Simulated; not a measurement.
# Ge2Mn2Rb2, PBEsol: a self-consistent calculation at fixed positions

Program: an electronic-structure code (development build), plane waves with its own PAW datasets. The cell is a known structure type with other elements put in, at an estimated volume. It was generated, and needn't be a real material.

## Input

Lengths are in Å, energies in eV and positions fractional. Keys for the starting density, mixing and convergence are left out.

```yaml
crystal:
  lattice:
    - [4.332588, 0.0, 0.0]
    - [0.0, 4.332588, 0.0]
    - [0.0, 0.0, 7.940452]
  atoms:
    - { symbol: Ge, position: [0.0, 0.5, 0.1884] }
    - { symbol: Ge, position: [0.5, 0.0, 0.8116] }
    - { symbol: Mn, position: [0.0, 0.0, 0.0] }
    - { symbol: Mn, position: [0.5, 0.5, 0.0] }
    - { symbol: Rb, position: [0.0, 0.5, 0.6434] }
    - { symbol: Rb, position: [0.5, 0.0, 0.3566] }
kpoints:
  mp_grid: { grid: [4, 4, 3], shift: [0.5, 0.5, 0.5] }
magnetization:
  spin_polarized: false
scf:
  occupations: { method: fermi_dirac }
  lower_state_search: "off"
hamiltonian:
  pseudopotentials: { kind: paw }
  xc: pbesol
basis:
  ecutwfc: 420
```

## Result

- Free energy: -22675.4350 eV per cell, -3779.2392 eV per atom (its zero depends on the PAW datasets)
- Energy extrapolated to zero smearing: -22675.2314 eV per cell
- Valence electrons: 76
- k-points at the start of the run: 6
- Spin: not polarised

Electrons near each atom are the smooth valence density's integral over a sphere (radii in Å: Ge 1.40, Mn 1.40, Rb 1.40). The spheres may overlap, only waves up to 11 Å⁻¹ are summed, and the values aren't ionic charges.

| Atom | Electrons |
|---|---|
| Ge 1 | 12.94 |
| Ge 2 | 12.94 |
| Mn 3 | 14.20 |
| Mn 4 | 14.20 |
| Rb 5 | 7.50 |
| Rb 6 | 7.50 |

Long-wave Fourier components of the smooth valence density, as its integral over the cell times exp(-iG·r), in electrons:

| h k l | d, Å | Re | Im |
|---|---|---|---|
| 0 0 1 | 7.941 | 28.6 | 0.00 |
| 0 0 2 | 3.970 | 5.26 | 0.00 |
| 0 1 1 | 3.803 | 0.00 | 11.9 |
| 0 1 -1 | 3.803 | 0.00 | -11.9 |
| 1 0 1 | 3.803 | 0.00 | -11.9 |
| 1 0 -1 | 3.803 | 0.00 | 11.9 |
| 1 1 0 | 3.064 | -7.24 | 0.00 |
| 1 -1 0 | 3.064 | -7.24 | 0.00 |
| 0 1 2 | 2.927 | 0.00 | 21.1 |
| 0 1 -2 | 2.927 | 0.00 | -21.1 |
| 1 0 2 | 2.927 | 0.00 | -21.1 |
| 1 0 -2 | 2.927 | 0.00 | 21.1 |
| 1 1 1 | 2.858 | 17.9 | 0.00 |
| 1 1 -1 | 2.858 | 17.9 | 0.00 |

This state isn't known to be the ground state.
